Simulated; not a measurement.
# Rh4Dy2Si4, a composed functional: a self-consistent calculation at fixed positions

Program: an electronic-structure code (development build), plane waves with its own PAW datasets. The cell is a known structure type with other elements put in, at an estimated volume. It was generated, and needn't be a real material.

## Input

Lengths are in Å, energies in eV and positions fractional. Keys for the starting density, mixing and convergence are left out.

```yaml
crystal:
  lattice:
    - [0.0, 5.034879, 3.208202]
    - [0.0, -5.034879, 3.208202]
    - [5.716802, 0.0, -3.208202]
  atoms:
    - { symbol: Rh, position: [0.3699, 0.3699, 0.7398] }
    - { symbol: Rh, position: [0.6301, 0.6301, 0.2602] }
    - { symbol: Rh, position: [0.3801, 0.8801, 0.7602] }
    - { symbol: Rh, position: [0.1199, 0.6199, 0.2398] }
    - { symbol: Dy, position: [0.0, 0.0, 0.0] }
    - { symbol: Dy, position: [0.75, 0.25, 0.5] }
    - { symbol: Si, position: [0.328, 0.672, 0.0] }
    - { symbol: Si, position: [0.672, 0.328, 0.0] }
    - { symbol: Si, position: [0.422, 0.578, 0.5] }
    - { symbol: Si, position: [0.078, 0.922, 0.5] }
kpoints:
  mp_grid: { grid: [4, 4, 3], shift: [0.0, 0.0, 0.0] }
magnetization:
  spin_polarized: false
scf:
  occupations: { method: fermi_dirac }
  lower_state_search: "off"
hamiltonian:
  pseudopotentials: { kind: paw }
  xc: { exchange: { b88: 0.32, slater: 0.68 }, correlation: lyp }
basis:
  ecutwfc: 420
```

## Result

- Free energy: -48402.9946 eV per cell, -4840.2995 eV per atom (its zero depends on the PAW datasets)
- Energy extrapolated to zero smearing: -48402.1294 eV per cell
- Valence electrons: 124
- k-points at the start of the run: 17
- Spin: not polarised

Electrons near each atom are the smooth valence density's integral over a sphere (radii in Å: Rh 1.40, Dy 1.40, Si 1.40). The spheres may overlap, only waves up to 11 Å⁻¹ are summed, and the values aren't ionic charges.

| Atom | Electrons |
|---|---|
| Rh 1 | 16.78 |
| Rh 2 | 16.78 |
| Rh 3 | 16.78 |
| Rh 4 | 16.78 |
| Dy 5 | 17.79 |
| Dy 6 | 17.79 |
| Si 7 | 4.12 |
| Si 8 | 4.12 |
| Si 9 | 4.12 |
| Si 10 | 4.12 |

Long-wave Fourier components of the smooth valence density, as its integral over the cell times exp(-iG·r), in electrons:

| h k l | d, Å | Re | Im |
|---|---|---|---|
| 0 1 0 | 4.891 | -5.42 | 5.42 |
| 0 1 -1 | 4.891 | -5.42 | -5.42 |
| 1 0 0 | 4.891 | -5.42 | -5.42 |
| 1 0 -1 | 4.891 | -5.42 | 5.42 |
| 1 -1 1 | 3.778 | 21.8 | 0.00 |
| 1 -1 -1 | 3.778 | 21.8 | 0.00 |
| 0 1 1 | 3.116 | 29.0 | 29.0 |
| 0 1 -2 | 3.116 | 29.0 | -29.0 |
| 1 0 1 | 3.116 | 29.0 | -29.0 |
| 1 0 -2 | 3.116 | 29.0 | 29.0 |
| 0 0 2 | 2.858 | -12.4 | 0.00 |
| 1 1 0 | 2.798 | 24.9 | 0.00 |
| 1 1 -2 | 2.798 | 24.9 | 0.00 |
| 0 2 -1 | 2.706 | 60.5 | 0.00 |

This state isn't known to be the ground state.
